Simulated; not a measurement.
# Sr2Au4, a composed functional: a self-consistent calculation at fixed positions

Program: an electronic-structure code (development build), plane waves with its own PAW datasets. The cell matches entry 1510467 of the Crystallography Open Database, at 1.049 times its volume per atom.

## Input

Lengths are in Å, energies in eV and positions fractional. Keys for the starting density, mixing and convergence are left out.

```yaml
crystal:
  lattice:
    - [-2.387947, 3.804964, 4.183479]
    - [4.775893, 0.0, 0.0]
    - [2.387947, 3.804964, -4.183479]
  atoms:
    - { symbol: Sr, position: [0.8, 0.55, 0.7] }
    - { symbol: Sr, position: [0.2, 0.45, 0.3] }
    - { symbol: Au, position: [0.22, 0.16, 0.9] }
    - { symbol: Au, position: [0.6, 0.16, 0.28] }
    - { symbol: Au, position: [0.78, 0.84, 0.1] }
    - { symbol: Au, position: [0.4, 0.84, 0.72] }
kpoints:
  mp_grid: { grid: [2, 3, 2], shift: [0, 0, 0] }
magnetization:
  spin_polarized: false
scf:
  occupations: { method: gaussian, width: 0.0261 }
hamiltonian:
  pseudopotentials: { kind: paw }
  xc: { exchange: pbe, correlation: pbe, exx: { coeff: 0.24 } }
basis:
  ecutwfc: 420
```

## Result

The hybrid ran on the mesh above. Its free energy and density were then corrected to a 3×4×3 mesh, by adding the change that a PBE run showed between the two meshes.

- Free energy: -59694.6327 eV per cell, -9949.1055 eV per atom (its zero depends on the PAW datasets)
- Valence electrons: 96
- k-points at the start of the run: 6
- Spin: not polarised

Electrons near each atom are the smooth valence density's integral over a sphere (radii in Å: Sr 1.40, Au 1.40). The spheres may overlap, only waves up to 11 Å⁻¹ are summed, and the values aren't ionic charges.

| Atom | Electrons |
|---|---|
| Sr 1 | 7.99 |
| Sr 2 | 7.99 |
| Au 3 | 17.86 |
| Au 4 | 17.86 |
| Au 5 | 17.86 |
| Au 6 | 17.86 |

Long-wave Fourier components of the smooth valence density, as its integral over the cell times exp(-iG·r), in electrons:

| h k l | d, Å | Re | Im |
|---|---|---|---|
| 0 0 1 | 5.630 | 15.8 | 0.00 |
| 1 0 0 | 5.630 | -15.8 | 0.00 |
| 1 0 -1 | 4.184 | -14.8 | 0.00 |
| 0 1 0 | 4.148 | 19.5 | 0.00 |
| 1 -1 -1 | 4.148 | 19.5 | 0.00 |
| 1 0 1 | 3.805 | 29.3 | 0.00 |
| 0 1 -1 | 2.908 | 20.3 | 0.00 |
| 1 -1 -2 | 2.908 | 20.3 | 0.00 |
| 2 -1 -1 | 2.908 | -20.3 | 0.00 |
| 1 1 0 | 2.908 | -20.3 | 0.00 |
| 0 0 2 | 2.815 | -20.6 | 0.00 |
| 2 0 0 | 2.815 | -20.6 | 0.00 |
| 0 1 2 | 2.804 | 25.3 | 0.00 |
| 1 -1 1 | 2.804 | 25.3 | 0.00 |

This state isn't known to be the ground state.
